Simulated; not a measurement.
# K2Fe4S6, LDA +U: a self-consistent calculation at fixed positions

Program: an electronic-structure code (development build), plane waves with its own PAW datasets. The cell is strained, with displaced atoms. It was generated, and needn't be a real material.

## Input

Lengths are in Å, energies in eV and positions fractional. Keys for the starting density, mixing and convergence are left out.

```yaml
crystal:
  lattice:
    - [4.4736, 5.448287, -0.013254]
    - [4.439733, -5.420475, -0.003096]
    - [0.009813, 0.005006, -5.429219]
  atoms:
    - { symbol: K, position: [0.6542, 0.329627, 0.765547] }
    - { symbol: K, position: [0.338967, 0.693759, 0.248936] }
    - { symbol: Fe, position: [0.868077, 0.860896, 0.0242] }
    - { symbol: Fe, position: [0.134571, 0.132722, 0.488379] }
    - { symbol: Fe, position: [0.152919, 0.164852, 0.989835] }
    - { symbol: Fe, position: [0.848833, 0.850422, 0.495902] }
    - { symbol: S, position: [0.106323, 0.876606, 0.728335] }
    - { symbol: S, position: [0.849751, 0.094091, 0.243314] }
    - { symbol: S, position: [0.590891, 0.852818, 0.733246] }
    - { symbol: S, position: [0.392542, 0.171152, 0.241523] }
    - { symbol: S, position: [0.835184, 0.606911, 0.234144] }
    - { symbol: S, position: [0.177525, 0.403216, 0.783979] }
  symmetry: { detect: false, time_reversal: true }
kpoints:
  mp_grid: { grid: [3, 3, 4], shift: [0.0, 0.0, 0.5] }
magnetization:
  spin_polarized: true
scf:
  occupations: { method: fermi_dirac }
  lower_state_search: "off"
hamiltonian:
  pseudopotentials: { kind: paw }
  xc: lda
  hubbard: { projectors: atomic, sites: [{ species: Fe, l: d, u_eff: 4.13 }] }
basis:
  ecutwfc: 420
```

## Result

- Free energy: -25885.8507 eV per cell, -2157.1542 eV per atom (its zero depends on the PAW datasets)
- Energy extrapolated to zero smearing: -25885.8463 eV per cell
- Valence electrons: 118
- k-points at the start of the run: 18
- Spin: collinear
- Total spin moment of the cell: about 0.0 μB

Electrons near each atom are the smooth valence density's integral over a sphere (radii in Å: K 1.40, Fe 1.40, S 1.32). The spheres may overlap, only waves up to 11 Å⁻¹ are summed, and the values aren't ionic charges. The spin moments are the program's own, from other spheres that don't overlap.

| Atom | Electrons | Spin moment, μB |
|---|---|---|
| K 1 | 7.81 | 0.00 |
| K 2 | 7.80 | 0.00 |
| Fe 3 | 16.19 | -2.78 |
| Fe 4 | 15.78 | 3.02 |
| Fe 5 | 16.11 | -2.72 |
| Fe 6 | 16.18 | 2.85 |
| S 7 | 5.55 | 0.02 |
| S 8 | 5.62 | -0.02 |
| S 9 | 5.26 | 0.02 |
| S 10 | 5.40 | 0.00 |
| S 11 | 5.46 | -0.03 |
| S 12 | 5.49 | -0.04 |

Long-wave Fourier components of the smooth valence density, as its integral over the cell times exp(-iG·r), in electrons:

| h k l | d, Å | Re | Im |
|---|---|---|---|
| 1 0 0 | 6.913 | 31.9 | -0.13 |
| 0 1 0 | 6.871 | 34.5 | 0.66 |
| 1 -1 0 | 5.434 | 51.6 | -0.21 |
| 0 0 1 | 5.429 | 1.42 | -2.77 |
| 1 1 0 | 4.457 | -7.42 | 2.43 |
| 1 0 1 | 4.278 | -1.01 | -3.69 |
| 0 1 1 | 4.263 | 3.23 | -6.69 |
| 1 0 -1 | 4.262 | 1.09 | -0.20 |
| 0 1 -1 | 4.256 | -9.81 | -1.40 |
| 1 -1 1 | 3.844 | 2.44 | -1.58 |
| 1 -1 -1 | 3.837 | -3.01 | 2.36 |
| 2 0 0 | 3.457 | -16.8 | 0.38 |
| 1 1 1 | 3.451 | -1.27 | 2.30 |
| 1 1 -1 | 3.439 | -2.69 | 1.22 |

This state isn't known to be the ground state.
